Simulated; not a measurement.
# Pt6Cr2RbIO3, a composed functional: a self-consistent calculation at fixed positions

Program: an electronic-structure code (development build), plane waves with its own PAW datasets. The cell is a stack of two films. It was generated, and needn't be a real material.

## Input

Lengths are in Å, energies in eV and positions fractional. Keys for the starting density, mixing and convergence are left out.

```yaml
crystal:
  lattice:
    - [4.989444, -0.006038, 0.008088]
    - [-0.00507, 4.185687, -0.002559]
    - [0.017054, -0.006427, 10.536598]
  atoms:
    - { symbol: Pt, position: [0.110893, 0.836997, 0.20705] }
    - { symbol: Pt, position: [0.645025, 0.880942, 0.450568] }
    - { symbol: Pt, position: [0.653537, 0.882125, 0.202484] }
    - { symbol: Pt, position: [0.204485, 0.84666, 0.452603] }
    - { symbol: Pt, position: [0.896045, 0.367648, 0.07513] }
    - { symbol: Pt, position: [0.433556, 0.375732, 0.328562] }
    - { symbol: Cr, position: [0.405624, 0.41261, 0.061089] }
    - { symbol: Cr, position: [0.959667, 0.385342, 0.319494] }
    - { symbol: Rb, position: [0.397218, 0.235779, 0.663958] }
    - { symbol: I, position: [0.865136, 0.725076, 0.886542] }
    - { symbol: O, position: [0.847494, 0.270291, 0.897107] }
    - { symbol: O, position: [0.864665, 0.798921, 0.660738] }
    - { symbol: O, position: [0.334441, 0.788066, 0.885063] }
kpoints:
  mp_grid: { grid: [4, 4, 2], shift: [0.0, 0.0, 0.5] }
magnetization:
  spin_polarized: false
scf:
  occupations: { method: fermi_dirac }
  lower_state_search: "off"
hamiltonian:
  pseudopotentials: { kind: paw }
  xc: { exchange: { rpw86: 0.84, b88: 0.16 }, correlation: lda }
basis:
  ecutwfc: 420
```

## Result

- Free energy: -95655.0562 eV per cell, -7358.0812 eV per atom (its zero depends on the PAW datasets)
- Energy extrapolated to zero smearing: -95654.7820 eV per cell
- Valence electrons: 180
- k-points at the start of the run: 16
- Spin: not polarised

Electrons near each atom are the smooth valence density's integral over a sphere (radii in Å: Pt 1.40, Cr 1.40, Rb 1.40, I 1.40, O 0.95). The spheres may overlap, only waves up to 11 Å⁻¹ are summed, and the values aren't ionic charges.

| Atom | Electrons |
|---|---|
| Pt 1 | 17.48 |
| Pt 2 | 17.35 |
| Pt 3 | 17.41 |
| Pt 4 | 17.39 |
| Pt 5 | 17.54 |
| Pt 6 | 17.28 |
| Cr 7 | 13.18 |
| Cr 8 | 13.74 |
| Rb 9 | 7.53 |
| I 10 | 15.19 |
| O 11 | 5.84 |
| O 12 | 5.43 |
| O 13 | 5.45 |

Long-wave Fourier components of the smooth valence density, as its integral over the cell times exp(-iG·r), in electrons:

| h k l | d, Å | Re | Im |
|---|---|---|---|
| 0 0 1 | 10.537 | 4.56 | -53.4 |
| 0 0 2 | 5.268 | -0.74 | 15.6 |
| 1 0 0 | 4.989 | 5.60 | 9.48 |
| 1 0 1 | 4.515 | 9.83 | 16.6 |
| 1 0 -1 | 4.504 | 20.4 | 10.7 |
| 0 1 0 | 4.186 | -1.01 | 20.1 |
| 0 1 -1 | 3.892 | -18.9 | -13.7 |
| 0 1 1 | 3.888 | -25.6 | -7.63 |
| 1 0 2 | 3.628 | -4.50 | 0.44 |
| 1 0 -2 | 3.617 | -3.86 | -1.47 |
| 0 0 3 | 3.512 | -5.98 | -2.49 |
| 0 1 -2 | 3.279 | 7.51 | 2.68 |
| 0 1 2 | 3.275 | -12.0 | -1.80 |
| 1 -1 0 | 3.211 | -1.19 | -4.98 |

This state isn't known to be the ground state.
